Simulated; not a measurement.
# Nb2P2S2, PBEsol: a self-consistent calculation at fixed positions

Program: an electronic-structure code (development build), plane waves with its own PAW datasets. The cell is strained, with displaced atoms. It was generated, and needn't be a real material.

## Input

Lengths are in Å, energies in eV and positions fractional. Keys for the starting density, mixing and convergence are left out.

```yaml
crystal:
  lattice:
    - [-0.006477, -0.007064, 4.742055]
    - [3.450556, -0.008587, -0.004713]
    - [1.71368, 5.950049, -2.382264]
  atoms:
    - { symbol: Nb, position: [0.618216, 0.866597, 0.246725], spin: 1, spin_axis: [-0.73764, 0.18906, 0.64818] }
    - { symbol: Nb, position: [0.38867, 0.112033, 0.755671], spin: 1, spin_axis: [0.82786, -0.5589, 0.04783] }
    - { symbol: P, position: [0.235067, 0.482331, 0.9998] }
    - { symbol: P, position: [0.774427, 0.495494, 0.009598] }
    - { symbol: S, position: [0.203174, 0.79283, 0.422968] }
    - { symbol: S, position: [0.784443, 0.188773, 0.579239] }
kpoints:
  mp_grid: { grid: [4, 5, 3], shift: [0.5, 0.0, 0.5] }
magnetization:
  noncollinear: true
  spin_orbit: false
scf:
  occupations: { method: fermi_dirac }
hamiltonian:
  pseudopotentials: { kind: paw }
  xc: pbesol
basis:
  ecutwfc: 420
```

## Result

- Free energy: -12246.4193 eV per cell, -2041.0699 eV per atom (its zero depends on the PAW datasets)
- Energy extrapolated to zero smearing: -12246.3700 eV per cell
- Valence electrons: 48
- k-points at the start of the run: 30
- Spin: spinor wavefunctions, with every site's spin moment under 0.01 μB

Electrons near each atom are the smooth valence density's integral over a sphere (radii in Å: Nb 1.40, P 1.39, S 1.32). The spheres may overlap, only waves up to 11 Å⁻¹ are summed, and the values aren't ionic charges.

| Atom | Electrons |
|---|---|
| Nb 1 | 11.46 |
| Nb 2 | 11.43 |
| P 3 | 4.90 |
| P 4 | 4.90 |
| S 5 | 5.41 |
| S 6 | 5.41 |

Long-wave Fourier components of the smooth valence density, as its integral over the cell times exp(-iG·r), in electrons:

| h k l | d, Å | Re | Im |
|---|---|---|---|
| 0 0 1 | 5.951 | -0.27 | -0.17 |
| 1 0 -1 | 4.410 | -10.3 | 0.27 |
| 1 0 0 | 4.401 | -11.3 | 0.37 |
| 0 1 0 | 3.318 | 8.42 | 0.54 |
| 0 1 1 | 3.310 | 7.45 | 0.52 |
| 1 0 -2 | 3.047 | 6.30 | -0.26 |
| 1 0 1 | 3.038 | 5.49 | -0.40 |
| 0 0 2 | 2.975 | -6.98 | -0.05 |
| 1 -1 -1 | 2.794 | -7.95 | 0.97 |
| 1 1 0 | 2.786 | -8.34 | -0.14 |
| 0 1 -1 | 2.610 | -12.8 | -0.98 |
| 0 1 2 | 2.597 | -12.2 | -0.53 |
| 1 -1 0 | 2.531 | -4.09 | 0.15 |
| 1 1 -1 | 2.529 | -3.13 | -0.34 |

This state isn't known to be the ground state.
